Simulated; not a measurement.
# S2H8Tl2, PBE: a self-consistent calculation at fixed positions

Program: an electronic-structure code (development build), plane waves with its own PAW datasets. The cell is a known structure type with other elements put in, then strained and with its atoms displaced. It was generated, and needn't be a real material.

## Input

Lengths are in Å, energies in eV and positions fractional. Keys for the starting density, mixing and convergence are left out.

```yaml
crystal:
  lattice:
    - [9.706342, 0.328362, 0.149223]
    - [0.253751, 7.258652, 0.028344]
    - [-0.511525, -8.4e-05, 5.078731]
  atoms:
    - { symbol: S, position: [0.296221, 0.240978, 0.950557] }
    - { symbol: S, position: [0.675212, 0.740301, 0.996251] }
    - { symbol: H, position: [0.366139, 0.260098, 0.706435] }
    - { symbol: H, position: [0.631807, 0.755765, 0.283439] }
    - { symbol: Tl, position: [0.010265, 0.016589, 0.007552] }
    - { symbol: Tl, position: [0.997918, 0.504566, 0.02085] }
    - { symbol: H, position: [0.145096, 0.267294, 0.882211] }
    - { symbol: H, position: [0.854669, 0.744665, 0.106744] }
    - { symbol: H, position: [0.385189, 0.05602, 0.103459] }
    - { symbol: H, position: [0.637403, 0.566928, 0.850314] }
    - { symbol: H, position: [0.632957, 0.910621, 0.881691] }
    - { symbol: H, position: [0.380437, 0.434054, 0.130323] }
kpoints:
  mp_grid: { grid: [2, 3, 4], shift: [0.5, 0.5, 0.0] }
magnetization:
  spin_polarized: false
scf:
  occupations: { method: fermi_dirac }
  lower_state_search: "off"
hamiltonian:
  pseudopotentials: { kind: paw }
  xc: pbe
basis:
  ecutwfc: 420
```

## Result

- Free energy: -24808.3951 eV per cell, -2067.3663 eV per atom (its zero depends on the PAW datasets)
- Energy extrapolated to zero smearing: -24808.2898 eV per cell
- Valence electrons: 46
- k-points at the start of the run: 12
- Spin: not polarised

Electrons near each atom are the smooth valence density's integral over a sphere (radii in Å: S 1.32, H 0.66, Tl 1.40). The spheres may overlap, only waves up to 11 Å⁻¹ are summed, and the values aren't ionic charges.

| Atom | Electrons |
|---|---|
| S 1 | 5.42 |
| S 2 | 5.55 |
| H 3 | 0.62 |
| H 4 | 0.59 |
| Tl 5 | 11.16 |
| Tl 6 | 11.20 |
| H 7 | 0.67 |
| H 8 | 0.57 |
| H 9 | 0.56 |
| H 10 | 0.61 |
| H 11 | 0.69 |
| H 12 | 0.53 |

Long-wave Fourier components of the smooth valence density, as its integral over the cell times exp(-iG·r), in electrons:

| h k l | d, Å | Re | Im |
|---|---|---|---|
| 1 0 0 | 9.655 | 17.3 | -0.89 |
| 0 1 0 | 7.246 | -0.36 | -0.64 |
| 1 1 0 | 5.997 | -12.5 | -2.92 |
| 1 -1 0 | 5.612 | 12.1 | 0.39 |
| 0 0 1 | 5.086 | 31.9 | -0.42 |
| 2 0 0 | 4.827 | 13.3 | -1.86 |
| 1 0 -1 | 4.667 | 14.2 | 1.28 |
| 1 0 1 | 4.350 | 16.6 | -2.47 |
| 0 1 1 | 4.175 | 2.68 | 0.26 |
| 2 1 0 | 4.152 | 5.88 | -0.96 |
| 0 1 -1 | 4.151 | -2.56 | -1.05 |
| 1 1 -1 | 3.974 | -8.33 | -1.84 |
| 2 -1 0 | 3.895 | -5.73 | -1.13 |
| 1 -1 -1 | 3.875 | 7.49 | -1.73 |

This state isn't known to be the ground state.
